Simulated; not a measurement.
# Ba2Cd2F8, a composed functional: a self-consistent calculation at fixed positions

Program: an electronic-structure code (development build), plane waves with its own PAW datasets. The cell is a known structure type with other elements put in, then strained and with its atoms displaced. It was generated, and needn't be a real material.

## Input

Lengths are in Å, energies in eV and positions fractional. Keys for the starting density, mixing and convergence are left out.

```yaml
crystal:
  lattice:
    - [4.445559, -0.021734, -0.055419]
    - [2.260456, -7.606883, 0.031579]
    - [0.077149, 0.047611, -6.21133]
  atoms:
    - { symbol: Ba, position: [0.848126, 0.289186, 0.533564] }
    - { symbol: Ba, position: [0.15047, 0.708468, 0.043912] }
    - { symbol: Cd, position: [0.426042, 0.173938, 0.998343] }
    - { symbol: Cd, position: [0.582906, 0.827577, 0.504645] }
    - { symbol: F, position: [0.297983, 0.387603, 0.807201] }
    - { symbol: F, position: [0.694817, 0.606516, 0.306363] }
    - { symbol: F, position: [0.324056, 0.341935, 0.276245] }
    - { symbol: F, position: [0.666092, 0.660968, 0.776755] }
    - { symbol: F, position: [0.46546, 0.058154, 0.684554] }
    - { symbol: F, position: [0.532473, 0.937133, 0.18347] }
    - { symbol: F, position: [0.930738, 0.154813, 0.996709] }
    - { symbol: F, position: [0.082651, 0.84653, 0.500607] }
kpoints:
  mp_grid: { grid: [4, 3, 3], shift: [0.5, 0.5, 0.0] }
magnetization:
  spin_polarized: false
scf:
  occupations: { method: gaussian, width: 0.0209 }
  lower_state_search: "off"
hamiltonian:
  pseudopotentials: { kind: paw }
  xc:
    exchange: { pbe: { weight: 1.0, kappa: 0.66, mu: 0.2513 } }
    correlation: pbe
basis:
  ecutwfc: 420
```

## Result

- Free energy: -34995.6328 eV per cell, -2916.3027 eV per atom (its zero depends on the PAW datasets)
- Energy extrapolated to zero smearing: -34995.6328 eV per cell
- Valence electrons: 116
- k-points at the start of the run: 18
- Spin: not polarised

Electrons near each atom are the smooth valence density's integral over a sphere (radii in Å: Ba 1.40, Cd 1.40, F 0.96). The spheres may overlap, only waves up to 11 Å⁻¹ are summed, and the values aren't ionic charges.

| Atom | Electrons |
|---|---|
| Ba 1 | 7.26 |
| Ba 2 | 7.27 |
| Cd 3 | 18.96 |
| Cd 4 | 18.96 |
| F 5 | 6.72 |
| F 6 | 6.71 |
| F 7 | 6.70 |
| F 8 | 6.70 |
| F 9 | 6.74 |
| F 10 | 6.72 |
| F 11 | 6.69 |
| F 12 | 6.69 |

Long-wave Fourier components of the smooth valence density, as its integral over the cell times exp(-iG·r), in electrons:

| h k l | d, Å | Re | Im |
|---|---|---|---|
| 0 1 0 | 7.595 | 15.5 | -0.07 |
| 0 0 1 | 6.209 | 0.00 | 0.41 |
| 0 1 -1 | 4.845 | -4.24 | -28.7 |
| 0 1 1 | 4.771 | 3.80 | -27.0 |
| 1 1 0 | 4.277 | -31.4 | -0.15 |
| 1 0 0 | 4.254 | -33.0 | 0.00 |
| 0 2 0 | 3.797 | -24.2 | 0.52 |
| 1 0 1 | 3.557 | 0.39 | -17.4 |
| 1 1 1 | 3.555 | -0.15 | 18.2 |
| 1 1 -1 | 3.490 | 0.16 | 19.4 |
| 1 0 -1 | 3.464 | -0.83 | -15.8 |
| 1 2 0 | 3.357 | 8.95 | 0.06 |
| 1 -1 0 | 3.324 | 5.99 | 0.55 |
| 0 2 -1 | 3.263 | -6.45 | -31.9 |

This state isn't known to be the ground state.
